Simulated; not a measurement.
# Ga3LaPd2, r2SCAN: a self-consistent calculation at fixed positions

Program: an electronic-structure code (development build), plane waves with its own PAW datasets. The cell matches entry 1527127 of the Crystallography Open Database, at 1.003 times its volume per atom.

## Input

Lengths are in Å, energies in eV and positions fractional. Keys for the starting density, mixing and convergence are left out.

```yaml
crystal:
  lattice:
    - [5.449191, 0.0, 0.0]
    - [-2.724595, 4.719139, 0.0]
    - [0.0, 0.0, 4.279999]
  atoms:
    - { symbol: Ga, position: [0.5, 0.0, 0.5] }
    - { symbol: Ga, position: [0.5, 0.5, 0.5] }
    - { symbol: Ga, position: [0.0, 0.5, 0.5] }
    - { symbol: La, position: [0.0, 0.0, 0.0] }
    - { symbol: Pd, position: [0.3333, 0.6667, 0.0] }
    - { symbol: Pd, position: [0.6666, 0.3333, 0.0] }
kpoints:
  mp_grid: { grid: [4, 4, 4], shift: [0.0, 0.0, 0.0] }
magnetization:
  spin_polarized: false
scf:
  occupations: { method: methfessel_paxton, width: 0.0651 }
  lower_state_search: "off"
hamiltonian:
  pseudopotentials: { kind: paw }
  xc: r2scan
basis:
  ecutwfc: 500
```

## Result

- Free energy: -31611.5273 eV per cell, -5268.5879 eV per atom (its zero depends on the PAW datasets)
- Energy extrapolated to zero smearing: -31611.5256 eV per cell
- Valence electrons: 86
- k-points at the start of the run: 21
- Spin: not polarised

Electrons near each atom are the smooth valence density's integral over a sphere (radii in Å: Ga 1.40, La 1.40, Pd 1.40). The spheres may overlap, only waves up to 11 Å⁻¹ are summed, and the values aren't ionic charges.

| Atom | Electrons |
|---|---|
| Ga 1 | 12.18 |
| Ga 2 | 12.17 |
| Ga 3 | 12.17 |
| La 4 | 8.13 |
| Pd 5 | 17.47 |
| Pd 6 | 17.47 |

Long-wave Fourier components of the smooth valence density, as its integral over the cell times exp(-iG·r), in electrons:

| h k l | d, Å | Re | Im |
|---|---|---|---|
| 0 1 0 | 4.719 | -19.0 | 0.00 |
| 1 -1 0 | 4.719 | -19.0 | 0.00 |
| 1 0 0 | 4.719 | -19.0 | 0.00 |
| 0 0 1 | 4.280 | 3.33 | 0.00 |
| 0 1 1 | 3.170 | 1.51 | 0.00 |
| 0 1 -1 | 3.170 | 1.51 | 0.00 |
| 1 0 1 | 3.170 | 1.50 | 0.00 |
| 1 0 -1 | 3.170 | 1.50 | 0.00 |
| 1 -1 1 | 3.170 | 1.50 | 0.00 |
| 1 -1 -1 | 3.170 | 1.50 | 0.00 |
| 1 -2 0 | 2.725 | 16.1 | 0.01 |
| 1 1 0 | 2.725 | 16.1 | 0.01 |
| 2 -1 0 | 2.725 | 16.1 | 0.01 |
| 0 2 0 | 2.360 | 16.6 | 0.00 |

This state isn't known to be the ground state.
